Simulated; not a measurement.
# PuSb, PBE: a self-consistent calculation at fixed positions

Program: an electronic-structure code (development build), plane waves with its own PAW datasets. The cell matches entry 1537951 of the Crystallography Open Database, at 1.055 times its volume per atom.

## Input

Lengths are in Å, energies in eV and positions fractional. Keys for the starting density, mixing and convergence are left out.

```yaml
crystal:
  lattice:
    - [0.0, 3.168438, 3.168438]
    - [3.168438, 0.0, 3.168438]
    - [3.168438, 3.168438, 0.0]
  atoms:
    - { symbol: Pu, position: [0.0, 0.0, 0.0] }
    - { symbol: Sb, position: [0.5, 0.5, 0.5] }
kpoints:
  mp_grid: { grid: [5, 5, 5], shift: [0.0, 0.0, 0.0] }
magnetization:
  spin_polarized: false
scf:
  occupations: { method: fermi_dirac }
  lower_state_search: "off"
hamiltonian:
  pseudopotentials: { kind: paw }
  xc: pbe
basis:
  ecutwfc: 420
```

## Result

- Free energy: -21555.1046 eV per cell, -10777.5523 eV per atom (its zero depends on the PAW datasets)
- Energy extrapolated to zero smearing: -21554.7631 eV per cell
- Valence electrons: 31
- k-points at the start of the run: 10
- Spin: not polarised

Electrons near each atom are the smooth valence density's integral over a sphere (radii in Å: Pu 1.40, Sb 1.40). The spheres may overlap, only waves up to 11 Å⁻¹ are summed, and the values aren't ionic charges.

| Atom | Electrons |
|---|---|
| Pu 1 | 13.13 |
| Sb 2 | 13.25 |

Long-wave Fourier components of the smooth valence density, as the integral over the cell of the density times exp(-iG·r), in electrons:

| h k l | d, Å | Re | Im |
|---|---|---|---|
| 0 0 1 | 3.659 | -1.13 | 0.00 |
| 0 1 0 | 3.659 | -1.13 | 0.00 |
| 1 0 0 | 3.659 | -1.13 | 0.00 |
| 1 1 1 | 3.659 | -1.13 | 0.00 |
| 0 1 1 | 3.168 | 17.1 | 0.00 |
| 1 0 1 | 3.168 | 17.1 | 0.00 |
| 1 1 0 | 3.168 | 17.1 | 0.00 |
| 1 2 1 | 2.240 | 11.3 | 0.00 |
| 2 1 1 | 2.240 | 11.3 | 0.00 |
| 0 1 -1 | 2.240 | 11.3 | 0.00 |
| 1 0 -1 | 2.240 | 11.3 | 0.00 |
| 1 1 2 | 2.240 | 11.3 | 0.00 |
| 1 -1 0 | 2.240 | 11.3 | 0.00 |
| 0 1 2 | 1.911 | -2.33 | 0.00 |

This state isn't known to be the ground state.
